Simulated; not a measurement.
# GaC31, r2SCAN: a self-consistent calculation at fixed positions

Program: an electronic-structure code (development build), plane waves with its own PAW datasets. The cell is a crystal's, with a point defect. It was generated, and needn't be a real material.

## Input

Lengths are in Å, energies in eV and positions fractional. Keys for the starting density, mixing and convergence are left out.

```yaml
crystal:
  lattice:
    - [-3.58647427, 3.58647427, 3.58647427]
    - [3.58647427, -3.58647427, 3.58647427]
    - [3.58647427, 3.58647427, -3.58647427]
  atoms:
    - { symbol: Ga, position: [0.0, 0.0, 0.0] }
    - { symbol: C, position: [0.0, 0.25, 0.75] }
    - { symbol: C, position: [0.0, 0.5, 0.5] }
    - { symbol: C, position: [0.0, 0.75, 0.25] }
    - { symbol: C, position: [0.25, 0.0, 0.75] }
    - { symbol: C, position: [0.25, 0.25, 0.5] }
    - { symbol: C, position: [0.25, 0.5, 0.25] }
    - { symbol: C, position: [0.25, 0.75, 0.0] }
    - { symbol: C, position: [0.5, 0.0, 0.5] }
    - { symbol: C, position: [0.5, 0.25, 0.25] }
    - { symbol: C, position: [0.5, 0.5, 0.0] }
    - { symbol: C, position: [0.5, 0.75, 0.75] }
    - { symbol: C, position: [0.75, 0.0, 0.25] }
    - { symbol: C, position: [0.75, 0.25, 0.0] }
    - { symbol: C, position: [0.75, 0.5, 0.75] }
    - { symbol: C, position: [0.75, 0.75, 0.5] }
    - { symbol: C, position: [0.25, 0.25, 0.25], spin: 0.25 }
    - { symbol: C, position: [0.25, 0.5, 0.0] }
    - { symbol: C, position: [0.25, 0.75, 0.75] }
    - { symbol: C, position: [0.25, 0.0, 0.5] }
    - { symbol: C, position: [0.5, 0.25, 0.0] }
    - { symbol: C, position: [0.5, 0.5, 0.75] }
    - { symbol: C, position: [0.5, 0.75, 0.5] }
    - { symbol: C, position: [0.5, 0.0, 0.25] }
    - { symbol: C, position: [0.75, 0.25, 0.75] }
    - { symbol: C, position: [0.75, 0.5, 0.5] }
    - { symbol: C, position: [0.75, 0.75, 0.25] }
    - { symbol: C, position: [0.75, 0.0, 0.0], spin: 0.25 }
    - { symbol: C, position: [0.0, 0.25, 0.5] }
    - { symbol: C, position: [0.0, 0.5, 0.25] }
    - { symbol: C, position: [0.0, 0.75, 0.0], spin: 0.25 }
    - { symbol: C, position: [0.0, 0.0, 0.75], spin: 0.25 }
kpoints:
  mp_grid: { grid: [4, 4, 4], shift: [0.5, 0.5, 0.5] }
magnetization:
  spin_polarized: true
scf:
  occupations: { method: fermi_dirac, width: 0.1 }
hamiltonian:
  pseudopotentials: { kind: paw }
  xc: r2scan
basis:
  ecutwfc: 500
```

## Result

- Free energy: -11573.1129 eV per cell, -361.6598 eV per atom (its zero depends on the PAW datasets)
- Energy extrapolated to zero smearing: -11573.0444 eV per cell
- Valence electrons: 137
- k-points at the start of the run: 6
- Spin: collinear, with every site's spin moment under 0.01 μB

Electrons near each atom are the smooth valence density's integral over a sphere (radii in Å: Ga 1.40, C 1.06). The spheres may overlap, only waves up to 11 Å⁻¹ are summed, and the values aren't ionic charges.

| Atom | Electrons |
|---|---|
| Ga 1 | 16.55 |
| C 2 | 4.66 |
| C 3 | 4.67 |
| C 4 | 4.66 |
| C 5 | 4.66 |
| C 6 | 4.66 |
| C 7 | 4.66 |
| C 8 | 4.66 |
| C 9 | 4.67 |
| C 10 | 4.66 |
| C 11 | 4.67 |
| C 12 | 4.66 |
| C 13 | 4.66 |
| C 14 | 4.66 |
| C 15 | 4.66 |
| C 16 | 4.66 |
| C 17 | 4.99 |
| C 18 | 4.67 |
| C 19 | 4.67 |
| C 20 | 4.67 |
| C 21 | 4.67 |
| C 22 | 4.67 |
| C 23 | 4.67 |
| C 24 | 4.67 |
| C 25 | 4.67 |
| C 26 | 4.67 |
| C 27 | 4.67 |
| C 28 | 4.99 |
| C 29 | 4.67 |
| C 30 | 4.67 |
| C 31 | 4.99 |
| C 32 | 4.99 |

Long-wave Fourier components of the smooth valence density, as its integral over the cell times exp(-iG·r), in electrons:

| h k l | d, Å | Re | Im |
|---|---|---|---|
| 0 0 1 | 5.072 | 8.14 | 0.00 |
| 0 1 0 | 5.072 | 8.14 | 0.00 |
| 0 1 -1 | 5.072 | 8.14 | 0.00 |
| 1 0 0 | 5.072 | 8.14 | 0.00 |
| 1 0 -1 | 5.072 | 8.14 | 0.00 |
| 1 -1 0 | 5.072 | 8.14 | 0.00 |
| 1 1 -1 | 3.587 | 7.37 | 0.00 |
| 1 -1 1 | 3.587 | 7.37 | 0.00 |
| 1 -1 -1 | 3.587 | 7.37 | 0.00 |
| 0 1 1 | 2.928 | 6.87 | 0.14 |
| 0 1 -2 | 2.928 | 6.87 | 0.14 |
| 0 2 -1 | 2.928 | 6.87 | -0.14 |
| 1 0 1 | 2.928 | 6.87 | 0.14 |
| 1 0 -2 | 2.928 | 6.87 | 0.14 |

This state isn't known to be the ground state.
